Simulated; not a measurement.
# InLi2O4, PBE: a self-consistent calculation at fixed positions

Program: an electronic-structure code (development build), plane waves with its own PAW datasets. The cell is a crystal's, with a point defect. It was generated, and needn't be a real material.

## Input

Lengths are in Å, energies in eV and positions fractional. Keys for the starting density, mixing and convergence are left out.

```yaml
crystal:
  lattice:
    - [-0.01199, 4.112227, 0.155055]
    - [4.384763, -0.01199, -0.033786]
    - [2.222456, 1.88458, -4.568555]
  atoms:
    - { symbol: In, position: [0.691239, 0.262757, 0.529556] }
    - { symbol: Li, position: [0.48276, 0.48373, 0.018127] }
    - { symbol: Li, position: [0.232913, 0.721647, 0.501712] }
    - { symbol: O, position: [0.26431, 0.268886, 0.487656] }
    - { symbol: O, position: [0.043174, 0.54867, 0.971002] }
    - { symbol: O, position: [0.484258, 0.984029, 0.991025] }
    - { symbol: O, position: [0.75043, 0.684264, 0.503195] }
kpoints:
  mp_grid: { grid: [5, 5, 4], shift: [0.5, 0.0, 0.5] }
magnetization:
  spin_polarized: false
scf:
  occupations: { method: fermi_dirac }
  lower_state_search: "off"
hamiltonian:
  pseudopotentials: { kind: paw }
  xc: pbe
total_charge: 1
basis:
  ecutwfc: 420
```

## Result

- Free energy: -8273.6586 eV per cell, -1181.9512 eV per atom (its zero depends on the PAW datasets)
- Energy extrapolated to zero smearing: -8273.4767 eV per cell
- Valence electrons: 42
- k-points at the start of the run: 50
- Spin: not polarised

Electrons near each atom are the smooth valence density's integral over a sphere (radii in Å: In 1.40, Li 1.40, O 0.95). The spheres may overlap, only waves up to 11 Å⁻¹ are summed, and the values aren't ionic charges.

| Atom | Electrons |
|---|---|
| In 1 | 12.13 |
| Li 2 | 3.13 |
| Li 3 | 3.17 |
| O 4 | 5.57 |
| O 5 | 5.20 |
| O 6 | 5.25 |
| O 7 | 5.55 |

Long-wave Fourier components of the smooth valence density, as its integral over the cell times exp(-iG·r), in electrons:

| h k l | d, Å | Re | Im |
|---|---|---|---|
| 0 0 1 | 4.619 | -9.85 | 2.51 |
| 0 1 1 | 3.984 | 2.81 | 8.45 |
| 0 1 0 | 3.938 | -5.64 | -5.46 |
| 1 0 0 | 3.857 | -5.66 | 4.12 |
| 1 0 1 | 3.653 | -0.69 | -7.56 |
| 1 -1 0 | 3.003 | -6.82 | -4.90 |
| 1 1 1 | 2.989 | -6.99 | 0.57 |
| 1 -1 -1 | 2.595 | -6.47 | 6.58 |
| 1 1 0 | 2.560 | -4.84 | 3.29 |
| 1 0 -1 | 2.555 | 1.88 | -6.01 |
| 0 1 2 | 2.538 | -6.16 | -3.55 |
| 0 1 -1 | 2.502 | 0.86 | 6.45 |
| 1 1 2 | 2.462 | -4.89 | -1.63 |
| 1 -1 1 | 2.447 | -5.00 | 1.53 |

This state isn't known to be the ground state.
